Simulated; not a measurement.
# SiRhMn, PBE: a self-consistent calculation at fixed positions

Program: an electronic-structure code (development build), plane waves with its own PAW datasets. The cell is a known structure type with other elements put in, at an estimated volume. It was generated, and needn't be a real material.

## Input

Lengths are in Å, energies in eV and positions fractional. Keys for the starting density, mixing and convergence are left out.

```yaml
crystal:
  lattice:
    - [0.0, 2.840719, 2.840719]
    - [2.840719, 0.0, 2.840719]
    - [2.840719, 2.840719, 0.0]
  atoms:
    - { symbol: Si, position: [0.0, 0.0, 0.0] }
    - { symbol: Rh, position: [0.25, 0.25, 0.25] }
    - { symbol: Mn, position: [0.5, 0.5, 0.5] }
kpoints:
  mp_grid: { grid: [6, 6, 6], shift: [0.0, 0.0, 0.0] }
magnetization:
  spin_polarized: false
scf:
  occupations: { method: fermi_dirac }
  lower_state_search: "off"
hamiltonian:
  pseudopotentials: { kind: paw }
  xc: pbe
basis:
  ecutwfc: 420
```

## Result

- Free energy: -10937.6873 eV per cell, -3645.8958 eV per atom (its zero depends on the PAW datasets)
- Energy extrapolated to zero smearing: -10937.6081 eV per cell
- Valence electrons: 36
- k-points at the start of the run: 16
- Spin: not polarised

Electrons near each atom are the smooth valence density's integral over a sphere (radii in Å: Si 1.40, Rh 1.40, Mn 1.40). The spheres may overlap, only waves up to 11 Å⁻¹ are summed, and the values aren't ionic charges.

| Atom | Electrons |
|---|---|
| Si 1 | 3.56 |
| Rh 2 | 16.71 |
| Mn 3 | 14.63 |

Long-wave Fourier components of the smooth valence density, as the integral over the cell of the density times exp(-iG·r), in electrons:

| h k l | d, Å | Re | Im |
|---|---|---|---|
| 0 0 1 | 3.280 | -9.61 | -11.4 |
| 0 1 0 | 3.280 | -9.61 | -11.4 |
| 1 0 0 | 3.280 | -9.61 | -11.4 |
| 1 1 1 | 3.280 | -9.61 | 11.4 |
| 0 1 1 | 2.841 | 0.71 | 0.00 |
| 1 0 1 | 2.841 | 0.71 | 0.00 |
| 1 1 0 | 2.841 | 0.71 | 0.00 |
| 0 1 -1 | 2.009 | 14.2 | 0.00 |
| 1 0 -1 | 2.009 | 14.2 | 0.00 |
| 1 1 2 | 2.009 | 14.2 | 0.00 |
| 1 2 1 | 2.009 | 14.2 | 0.00 |
| 1 -1 0 | 2.009 | 14.2 | 0.00 |
| 2 1 1 | 2.009 | 14.2 | 0.00 |
| 0 1 2 | 1.713 | -6.43 | 4.95 |

This state isn't known to be the ground state. Spin polarisation was switched off, and a magnetic state may lie much lower.
